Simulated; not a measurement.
# CdCrF6O6B2Sc2, PBE: a self-consistent calculation at fixed positions

Program: an electronic-structure code (development build), plane waves with its own PAW datasets. The cell is a stack of two films. It was generated, and needn't be a real material.

## Input

Lengths are in Å, energies in eV and positions fractional. Keys for the starting density, mixing and convergence are left out.

```yaml
crystal:
  lattice:
    - [5.529617, 0.028283, -0.029034]
    - [2.313267, 4.681641, 0.033262]
    - [-0.048405, 0.089118, 9.174126]
  atoms:
    - { symbol: Cd, position: [0.359126, 0.839287, 0.303356] }
    - { symbol: Cr, position: [0.666442, 0.198491, 0.070389] }
    - { symbol: F, position: [0.111809, 0.611925, 0.356131] }
    - { symbol: F, position: [0.667012, 0.503538, 0.170242] }
    - { symbol: F, position: [0.280245, 0.405691, 0.039708] }
    - { symbol: F, position: [0.595075, 0.079991, 0.249206] }
    - { symbol: F, position: [0.03164, 0.197501, 0.429937] }
    - { symbol: F, position: [0.084539, 0.988995, 0.097549] }
    - { symbol: O, position: [0.528102, 0.209925, 0.911172] }
    - { symbol: O, position: [0.484734, 0.645417, 0.787457] }
    - { symbol: O, position: [0.401006, 0.214029, 0.600575] }
    - { symbol: O, position: [0.941515, 0.087747, 0.696388] }
    - { symbol: O, position: [0.990047, 0.617357, 0.811881] }
    - { symbol: O, position: [0.874227, 0.685014, 0.570939] }
    - { symbol: B, position: [0.538964, 0.489234, 0.908792] }
    - { symbol: B, position: [0.933284, 0.790561, 0.700712] }
    - { symbol: Sc, position: [0.636995, 0.445877, 0.58811] }
    - { symbol: Sc, position: [0.235098, 0.143395, 0.807411] }
kpoints:
  mp_grid: { grid: [4, 4, 2], shift: [0.5, 0.0, 0.0] }
magnetization:
  spin_polarized: false
scf:
  occupations: { method: fermi_dirac }
  lower_state_search: "off"
hamiltonian:
  pseudopotentials: { kind: paw }
  xc: pbe
basis:
  ecutwfc: 420
```

## Result

- Free energy: -24471.2777 eV per cell, -1359.5154 eV per atom (its zero depends on the PAW datasets)
- Energy extrapolated to zero smearing: -24471.0942 eV per cell
- Valence electrons: 140
- k-points at the start of the run: 16
- Spin: not polarised

Electrons near each atom are the smooth valence density's integral over a sphere (radii in Å: Cd 1.40, Cr 1.40, F 0.96, O 0.95, B 1.15, Sc 1.40). The spheres may overlap, only waves up to 11 Å⁻¹ are summed, and the values aren't ionic charges.

| Atom | Electrons |
|---|---|
| Cd 1 | 18.53 |
| Cr 2 | 15.11 |
| F 3 | 6.54 |
| F 4 | 6.69 |
| F 5 | 6.71 |
| F 6 | 6.68 |
| F 7 | 6.61 |
| F 8 | 6.65 |
| O 9 | 5.99 |
| O 10 | 5.90 |
| O 11 | 5.46 |
| O 12 | 5.76 |
| O 13 | 5.87 |
| O 14 | 5.68 |
| B 15 | 4.27 |
| B 16 | 4.91 |
| Sc 17 | 9.56 |
| Sc 18 | 9.67 |

Long-wave Fourier components of the smooth valence density, as its integral over the cell times exp(-iG·r), in electrons:

| h k l | d, Å | Re | Im |
|---|---|---|---|
| 0 0 1 | 9.172 | 3.59 | -5.99 |
| 1 0 0 | 4.944 | -14.5 | -6.11 |
| 0 1 0 | 4.669 | 3.31 | -12.7 |
| 0 0 2 | 4.586 | -14.0 | -4.79 |
| 1 1 0 | 4.565 | 13.7 | -2.70 |
| 1 0 -1 | 4.386 | -5.82 | -7.87 |
| 1 0 1 | 4.320 | -16.2 | 12.0 |
| 0 1 1 | 4.194 | 12.8 | -26.2 |
| 0 1 -1 | 4.129 | -6.96 | -4.77 |
| 1 1 1 | 4.091 | 0.84 | 4.86 |
| 1 1 -1 | 4.083 | 13.5 | 26.5 |
| 1 0 -2 | 3.393 | -20.4 | 7.11 |
| 1 0 2 | 3.333 | 31.8 | 13.0 |
| 0 1 2 | 3.304 | -26.4 | -18.8 |

This state isn't known to be the ground state.
